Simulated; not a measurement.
# CaSr2Bi2, r2SCAN: a self-consistent calculation at fixed positions

Program: an electronic-structure code (development build), plane waves with its own PAW datasets. The cell is a known structure type with other elements put in, at an estimated volume. It was generated, and needn't be a real material.

## Input

Lengths are in Å, energies in eV and positions fractional. Keys for the starting density, mixing and convergence are left out.

```yaml
crystal:
  lattice:
    - [5.038027, 0.0, 0.0]
    - [-2.519014, 4.363062, 0.0]
    - [0.0, 0.0, 8.160504]
  atoms:
    - { symbol: Ca, position: [0.0, 0.0, 0.0] }
    - { symbol: Sr, position: [0.3333, 0.6667, 0.6301] }
    - { symbol: Sr, position: [0.6667, 0.3333, 0.3699] }
    - { symbol: Bi, position: [0.3333, 0.6667, 0.2413] }
    - { symbol: Bi, position: [0.6667, 0.3333, 0.7587] }
kpoints:
  mp_grid: { grid: [4, 4, 3], shift: [0.0, 0.0, 0.5] }
magnetization:
  spin_polarized: false
scf:
  occupations: { method: fermi_dirac, width: 0.0598 }
  lower_state_search: "off"
hamiltonian:
  pseudopotentials: { kind: paw }
  xc: r2scan
basis:
  ecutwfc: 500
```

## Result

- Free energy: -33758.1931 eV per cell, -6751.6386 eV per atom (its zero depends on the PAW datasets)
- Energy extrapolated to zero smearing: -33758.1931 eV per cell
- Valence electrons: 60
- k-points at the start of the run: 17
- Spin: not polarised

Electrons near each atom are the smooth valence density's integral over a sphere (radii in Å: Ca 1.40, Sr 1.40, Bi 1.40). The spheres may overlap, only waves up to 11 Å⁻¹ are summed, and the values aren't ionic charges.

| Atom | Electrons |
|---|---|
| Ca 1 | 8.26 |
| Sr 2 | 8.14 |
| Sr 3 | 8.14 |
| Bi 4 | 13.13 |
| Bi 5 | 13.13 |

Long-wave Fourier components of the smooth valence density, as its integral over the cell times exp(-iG·r), in electrons:

| h k l | d, Å | Re | Im |
|---|---|---|---|
| 0 0 1 | 8.161 | -1.46 | 0.00 |
| 0 1 0 | 4.363 | -10.4 | 0.00 |
| 1 0 0 | 4.363 | -10.4 | 0.00 |
| 1 -1 0 | 4.363 | -10.4 | 0.00 |
| 0 0 2 | 4.080 | -15.0 | 0.00 |
| 0 1 1 | 3.848 | 20.1 | 0.00 |
| 0 1 -1 | 3.848 | 0.15 | 0.00 |
| 1 0 1 | 3.848 | 0.15 | 0.00 |
| 1 0 -1 | 3.848 | 20.1 | 0.00 |
| 1 -1 1 | 3.848 | 20.1 | 0.00 |
| 1 -1 -1 | 3.848 | 0.16 | 0.00 |
| 0 1 2 | 2.980 | 22.9 | 0.00 |
| 0 1 -2 | 2.980 | 4.16 | 0.00 |
| 1 0 2 | 2.980 | 4.16 | 0.00 |

This state isn't known to be the ground state.
